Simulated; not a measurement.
# As2B4O8F2, BLYP: a self-consistent calculation at fixed positions

Program: an electronic-structure code (development build), plane waves with its own PAW datasets. The cell is a known structure type with other elements put in, then strained and with its atoms displaced. It was generated, and needn't be a real material.

## Input

Lengths are in Å, energies in eV and positions fractional. Keys for the starting density, mixing and convergence are left out.

```yaml
crystal:
  lattice:
    - [4.360588, -0.045698, 0.202619]
    - [-1.684515, 6.047819, 0.057647]
    - [-0.29804, -0.36559, 6.855941]
  atoms:
    - { symbol: As, position: [0.367121, 0.576598, 0.289129] }
    - { symbol: As, position: [0.648621, 0.407046, 0.694538] }
    - { symbol: B, position: [0.050522, 0.954396, 0.288348] }
    - { symbol: B, position: [0.962566, 0.063132, 0.716404] }
    - { symbol: O, position: [0.342977, 0.979579, 0.28495] }
    - { symbol: O, position: [0.668605, 0.020949, 0.713995] }
    - { symbol: F, position: [0.539841, 0.233243, 0.083077] }
    - { symbol: F, position: [0.467602, 0.73954, 0.904739] }
    - { symbol: O, position: [0.816309, 0.73069, 0.2923] }
    - { symbol: O, position: [0.167219, 0.254487, 0.726785] }
    - { symbol: B, position: [0.603185, 0.139457, 0.258673] }
    - { symbol: B, position: [0.415801, 0.818178, 0.714124] }
    - { symbol: O, position: [0.568911, 0.340307, 0.439885] }
    - { symbol: O, position: [0.422668, 0.647855, 0.582235] }
    - { symbol: O, position: [0.918705, 0.159061, 0.297962] }
    - { symbol: O, position: [0.108397, 0.887594, 0.71358] }
kpoints:
  mp_grid: { grid: [4, 3, 3], shift: [0.5, 0.5, 0.5] }
magnetization:
  spin_polarized: false
scf:
  occupations: { method: fermi_dirac }
  lower_state_search: "off"
hamiltonian:
  pseudopotentials: { kind: paw }
  xc: blyp
basis:
  ecutwfc: 420
```

## Result

- Free energy: -16538.9330 eV per cell, -1033.6833 eV per atom (its zero depends on the PAW datasets)
- Energy extrapolated to zero smearing: -16538.9328 eV per cell
- Valence electrons: 104
- k-points at the start of the run: 18
- Spin: not polarised

Electrons near each atom are the smooth valence density's integral over a sphere (radii in Å: As 1.40, B 1.15, O 0.95, F 0.96). The spheres may overlap, only waves up to 11 Å⁻¹ are summed, and the values aren't ionic charges.

| Atom | Electrons |
|---|---|
| As 1 | 13.66 |
| As 2 | 13.97 |
| B 3 | 4.91 |
| B 4 | 6.28 |
| O 5 | 6.25 |
| O 6 | 6.16 |
| F 7 | 6.82 |
| F 8 | 6.80 |
| O 9 | 5.76 |
| O 10 | 5.93 |
| B 11 | 5.58 |
| B 12 | 5.29 |
| O 13 | 5.75 |
| O 14 | 5.86 |
| O 15 | 5.93 |
| O 16 | 5.94 |

Long-wave Fourier components of the smooth valence density, as its integral over the cell times exp(-iG·r), in electrons:

| h k l | d, Å | Re | Im |
|---|---|---|---|
| 0 0 1 | 6.869 | -16.3 | 1.22 |
| 0 1 0 | 6.029 | -4.30 | -2.43 |
| 0 1 -1 | 4.601 | 3.37 | -0.28 |
| 0 1 1 | 4.464 | 9.96 | 1.90 |
| 1 0 0 | 4.194 | -27.5 | 0.49 |
| 1 -1 0 | 4.003 | 5.38 | 0.91 |
| 1 0 -1 | 3.588 | 6.02 | -1.74 |
| 1 0 1 | 3.571 | -6.14 | -0.58 |
| 1 -1 1 | 3.482 | -1.18 | 1.01 |
| 1 -1 -1 | 3.436 | -9.60 | 1.31 |
| 0 0 2 | 3.434 | -37.4 | -1.04 |
| 1 1 0 | 3.067 | 27.6 | -2.29 |
| 0 1 -2 | 3.024 | 5.43 | -0.87 |
| 0 2 0 | 3.014 | -5.05 | -2.11 |

This state isn't known to be the ground state.
